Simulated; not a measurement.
# Os4Er2, PBE +U: a self-consistent calculation at fixed positions

Program: an electronic-structure code (development build), plane waves with its own PAW datasets. The cell is a known structure type with other elements put in, then strained and with its atoms displaced. It was generated, and needn't be a real material.

## Input

Lengths are in Å, energies in eV and positions fractional. Keys for the starting density, mixing and convergence are left out.

```yaml
crystal:
  lattice:
    - [-0.039631, 3.806025, 3.802122]
    - [3.833833, -0.061142, 3.823633]
    - [3.800868, 3.794572, -0.028177]
  atoms:
    - { symbol: Os, position: [0.652998, 0.664614, 0.585061], spin: 2.0 }
    - { symbol: Os, position: [0.114837, 0.575069, 0.653713], spin: 2.0 }
    - { symbol: Os, position: [0.622548, 0.605339, 0.154227], spin: 2.0 }
    - { symbol: Os, position: [0.634647, 0.099322, 0.6565], spin: 2.0 }
    - { symbol: Er, position: [0.012319, 0.949439, 0.99874], spin: 3.0 }
    - { symbol: Er, position: [0.243602, 0.267269, 0.221741], spin: 3.0 }
kpoints:
  mp_grid: { grid: [4, 4, 4], shift: [0.0, 0.0, 0.5] }
magnetization:
  spin_polarized: true
scf:
  occupations: { method: fermi_dirac }
hamiltonian:
  pseudopotentials: { kind: paw }
  xc: pbe
  hubbard:
    projectors: atomic
    sites:
      - { species: Er, l: f, u_eff: 2.84 }
      - { species: Os, l: d, u_eff: 2.7 }
basis:
  ecutwfc: 420
```

## Result

- Free energy: -69703.4007 eV per cell, -11617.2334 eV per atom (its zero depends on the PAW datasets)
- Energy extrapolated to zero smearing: -69703.2849 eV per cell
- Valence electrons: 108
- k-points at the start of the run: 32
- Spin: collinear
- Total spin moment of the cell: about 5.3 μB

Electrons near each atom are the smooth valence density's integral over a sphere (radii in Å: Os 1.40, Er 1.40). The spheres may overlap, only waves up to 11 Å⁻¹ are summed, and the values aren't ionic charges. The spin moments are the program's own, from other spheres that don't overlap.

| Atom | Electrons | Spin moment, μB |
|---|---|---|
| Os 1 | 15.05 | -0.10 |
| Os 2 | 14.99 | -0.09 |
| Os 3 | 14.94 | -0.15 |
| Os 4 | 14.94 | -0.15 |
| Er 5 | 19.96 | 2.91 |
| Er 6 | 19.94 | 2.91 |

Long-wave Fourier components of the smooth valence density, as its integral over the cell times exp(-iG·r), in electrons:

| h k l | d, Å | Re | Im |
|---|---|---|---|
| 0 1 0 | 4.469 | -2.03 | 4.43 |
| 1 0 0 | 4.435 | 3.61 | 0.63 |
| 0 0 1 | 4.418 | 3.44 | -0.83 |
| 1 1 1 | 4.375 | -0.08 | 2.72 |
| 0 1 1 | 3.837 | 1.79 | 4.24 |
| 1 0 1 | 3.830 | 1.52 | -4.55 |
| 1 1 0 | 3.827 | -8.80 | 5.35 |
| 1 -1 0 | 2.737 | 26.0 | 0.38 |
| 0 1 -1 | 2.725 | 24.5 | -5.15 |
| 1 0 -1 | 2.712 | 26.0 | -8.86 |
| 1 2 1 | 2.707 | 24.2 | 14.6 |
| 2 1 1 | 2.690 | 26.7 | 3.48 |
| 1 1 2 | 2.685 | 25.3 | 6.20 |
| 1 -1 1 | 2.330 | 16.6 | -30.9 |

This state isn't known to be the ground state. An open f shell has many self-consistent states, and a run often ends in a higher one.
